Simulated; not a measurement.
# Pd3Sn, a composed functional: a self-consistent calculation at fixed positions

Program: an electronic-structure code (development build), plane waves with its own PAW datasets. The cell is a known structure type with other elements put in, then strained and with its atoms displaced. It was generated, and needn't be a real material.

## Input

Lengths are in Å, energies in eV and positions fractional. Keys for the starting density, mixing and convergence are left out.

```yaml
crystal:
  lattice:
    - [4.044065, -0.015483, -0.015905]
    - [-0.015483, 4.040541, 0.004531]
    - [-0.015905, 0.004531, 4.045955]
  atoms:
    - { symbol: Pd, position: [0.03454, 0.507867, 0.380324] }
    - { symbol: Pd, position: [0.573668, 0.980824, 0.518792] }
    - { symbol: Pd, position: [0.500748, 0.585738, 0.050504] }
    - { symbol: Sn, position: [0.049444, 0.036335, 0.9392] }
kpoints:
  mp_grid: { grid: [5, 5, 5], shift: [0.5, 0.5, 0.0] }
magnetization:
  spin_polarized: false
scf:
  occupations: { method: fermi_dirac }
hamiltonian:
  pseudopotentials: { kind: paw }
  xc:
    exchange: { pbe: { weight: 1.0, kappa: 0.508, mu: 0.1416 } }
    correlation: { pbesol: 1.0 }
basis:
  ecutwfc: 420
```

## Result

- Free energy: -26714.8912 eV per cell, -6678.7228 eV per atom (its zero depends on the PAW datasets)
- Energy extrapolated to zero smearing: -26714.8709 eV per cell
- Valence electrons: 68
- k-points at the start of the run: 63
- Spin: not polarised

Electrons near each atom are the smooth valence density's integral over a sphere (radii in Å: Pd 1.40, Sn 1.40). The spheres may overlap, only waves up to 11 Å⁻¹ are summed, and the values aren't ionic charges.

| Atom | Electrons |
|---|---|
| Pd 1 | 17.55 |
| Pd 2 | 17.44 |
| Pd 3 | 17.61 |
| Sn 4 | 12.40 |

Long-wave Fourier components of the smooth valence density, as its integral over the cell times exp(-iG·r), in electrons:

| h k l | d, Å | Re | Im |
|---|---|---|---|
| 0 0 1 | 4.046 | -1.53 | -8.54 |
| 1 0 0 | 4.044 | -3.34 | 0.25 |
| 0 1 0 | 4.040 | -2.36 | 7.29 |
| 1 0 -1 | 2.871 | -0.42 | -2.97 |
| 1 -1 0 | 2.869 | -3.00 | 13.2 |
| 0 1 1 | 2.862 | -2.30 | 16.9 |
| 0 1 -1 | 2.856 | -7.61 | -12.7 |
| 1 0 1 | 2.849 | -3.12 | -7.81 |
| 1 1 0 | 2.847 | -5.05 | -3.07 |
| 1 -1 -1 | 2.348 | 25.4 | -7.35 |
| 1 1 -1 | 2.333 | 26.3 | -16.8 |
| 1 -1 1 | 2.333 | 29.4 | 2.98 |
| 1 1 1 | 2.324 | 28.2 | -7.63 |
| 0 0 2 | 2.023 | 17.6 | 4.89 |

This state isn't known to be the ground state.
